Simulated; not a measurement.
# BaB2I5Au, PBEsol with spin-orbit coupling: a self-consistent calculation at fixed positions

Program: an electronic-structure code (development build), plane waves with its own PAW datasets. The cell is a known structure type with other elements put in, then strained and with its atoms displaced. It was generated, and needn't be a real material.

## Input

Lengths are in Å, energies in eV and positions fractional. Keys for the starting density, mixing and convergence are left out.

```yaml
crystal:
  lattice:
    - [4.562434, 6.507177, 0.005014]
    - [4.515962, -6.474294, 0.015976]
    - [0.581803, 0.006876, -5.606425]
  atoms:
    - { symbol: Ba, position: [0.994892, 0.01754, 0.975432] }
    - { symbol: B, position: [0.4875, 0.849155, 0.598] }
    - { symbol: B, position: [0.128211, 0.497027, 0.418199] }
    - { symbol: I, position: [0.214126, 0.726241, 0.50323] }
    - { symbol: I, position: [0.544491, 0.085237, 0.727807] }
    - { symbol: I, position: [0.912845, 0.455865, 0.241351] }
    - { symbol: I, position: [0.672731, 0.765721, 0.53862] }
    - { symbol: I, position: [0.244145, 0.338656, 0.465761] }
    - { symbol: Au, position: [0.592987, 0.408918, 0.508778] }
kpoints:
  mp_grid: { grid: [3, 3, 3], shift: [0.5, 0.5, 0.5] }
magnetization:
  noncollinear: true
  spin_orbit: true
scf:
  occupations: { method: fermi_dirac, width: 0.1382 }
hamiltonian:
  pseudopotentials: { kind: paw_fr }
  xc: pbesol
basis:
  ecutwfc: 420
```

## Result

- Free energy: -56383.4910 eV per cell, -6264.8323 eV per atom (its zero depends on the PAW datasets)
- Energy extrapolated to zero smearing: -56383.3291 eV per cell
- Valence electrons: 120
- k-points at the start of the run: 14
- Spin: spinor wavefunctions, with every site's spin moment under 0.01 μB

Electrons near each atom are the smooth valence density's integral over a sphere (radii in Å: Ba 1.40, B 1.15, I 1.40, Au 1.40). The spheres may overlap, only waves up to 11 Å⁻¹ are summed, and the values aren't ionic charges.

| Atom | Electrons |
|---|---|
| Ba 1 | 7.29 |
| B 2 | 3.56 |
| B 3 | 4.12 |
| I 4 | 15.53 |
| I 5 | 15.33 |
| I 6 | 15.31 |
| I 7 | 15.46 |
| I 8 | 15.51 |
| Au 9 | 17.99 |

Long-wave Fourier components of the smooth valence density, as its integral over the cell times exp(-iG·r), in electrons:

| h k l | d, Å | Re | Im |
|---|---|---|---|
| 1 0 0 | 7.438 | -12.3 | 3.30 |
| 0 1 0 | 7.390 | -18.4 | -2.89 |
| 1 -1 0 | 6.491 | -8.10 | -3.04 |
| 0 0 1 | 5.608 | -57.0 | 2.74 |
| 1 0 1 | 4.671 | 20.8 | -19.9 |
| 0 1 1 | 4.654 | 21.5 | 20.1 |
| 1 1 0 | 4.516 | -11.1 | 5.34 |
| 1 0 -1 | 4.307 | 26.1 | 33.6 |
| 0 1 -1 | 4.301 | 26.8 | -34.3 |
| 1 -1 1 | 4.247 | -5.20 | 0.26 |
| 1 -1 -1 | 4.240 | -5.41 | -2.12 |
| 2 -1 0 | 3.913 | 5.52 | 13.9 |
| 1 -2 0 | 3.892 | 9.88 | 14.6 |
| 2 0 0 | 3.719 | -1.76 | -25.5 |

This state isn't known to be the ground state.
